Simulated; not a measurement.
# HGeSrGa, a composed functional: a self-consistent calculation at fixed positions

Program: an electronic-structure code (development build), plane waves with its own PAW datasets. The cell is disordered. It was generated, and needn't be a real material.

## Input

Lengths are in Å, energies in eV and positions fractional. Keys for the starting density, mixing and convergence are left out.

```yaml
crystal:
  lattice:
    - [4.318244, 0.079219, -0.361431]
    - [-0.505634, 4.537521, -0.506937]
    - [-0.015942, -0.313238, 4.515318]
  atoms:
    - { symbol: H, position: [0.79579, 0.581577, 0.971654] }
    - { symbol: Ge, position: [0.115928, 0.738762, 0.707926] }
    - { symbol: Sr, position: [0.888751, 0.135223, 0.265978] }
    - { symbol: Ga, position: [0.397564, 0.288064, 0.813721] }
kpoints:
  mp_grid: { grid: [4, 4, 4], shift: [0.5, 0.5, 0.0] }
magnetization:
  spin_polarized: false
scf:
  occupations: { method: fermi_dirac }
  lower_state_search: "off"
hamiltonian:
  pseudopotentials: { kind: paw }
  xc: { exchange: r2scan, correlation: pbe }
basis:
  ecutwfc: 500
```

## Result

- Free energy: -11662.5476 eV per cell, -2915.6369 eV per atom (its zero depends on the PAW datasets)
- Energy extrapolated to zero smearing: -11662.5209 eV per cell
- Valence electrons: 38
- k-points at the start of the run: 32
- Spin: not polarised

Electrons near each atom are the smooth valence density's integral over a sphere (radii in Å: H 0.66, Ge 1.40, Sr 1.40, Ga 1.40). The spheres may overlap, only waves up to 11 Å⁻¹ are summed, and the values aren't ionic charges.

| Atom | Electrons |
|---|---|
| H 1 | 0.59 |
| Ge 2 | 12.85 |
| Sr 3 | 8.09 |
| Ga 4 | 11.98 |

Long-wave Fourier components of the smooth valence density, as its integral over the cell times exp(-iG·r), in electrons:

| h k l | d, Å | Re | Im |
|---|---|---|---|
| 0 1 0 | 4.498 | 0.28 | -3.45 |
| 0 0 1 | 4.429 | 1.34 | 14.7 |
| 1 0 0 | 4.296 | 5.20 | -9.07 |
| 0 1 -1 | 3.499 | 3.70 | 0.79 |
| 1 -1 0 | 3.274 | 0.36 | -8.78 |
| 1 0 -1 | 3.259 | -20.0 | 3.44 |
| 1 1 0 | 2.962 | 6.33 | 14.8 |
| 1 0 1 | 2.934 | 8.97 | -3.22 |
| 0 1 1 | 2.897 | -5.94 | -10.7 |
| 1 1 -1 | 2.720 | 11.2 | 2.58 |
| 1 -1 1 | 2.707 | 19.5 | -1.71 |
| 1 -1 -1 | 2.565 | -10.3 | -1.24 |
| 1 1 1 | 2.266 | -16.1 | -0.54 |
| 0 2 0 | 2.249 | -14.6 | -1.16 |

This state isn't known to be the ground state.
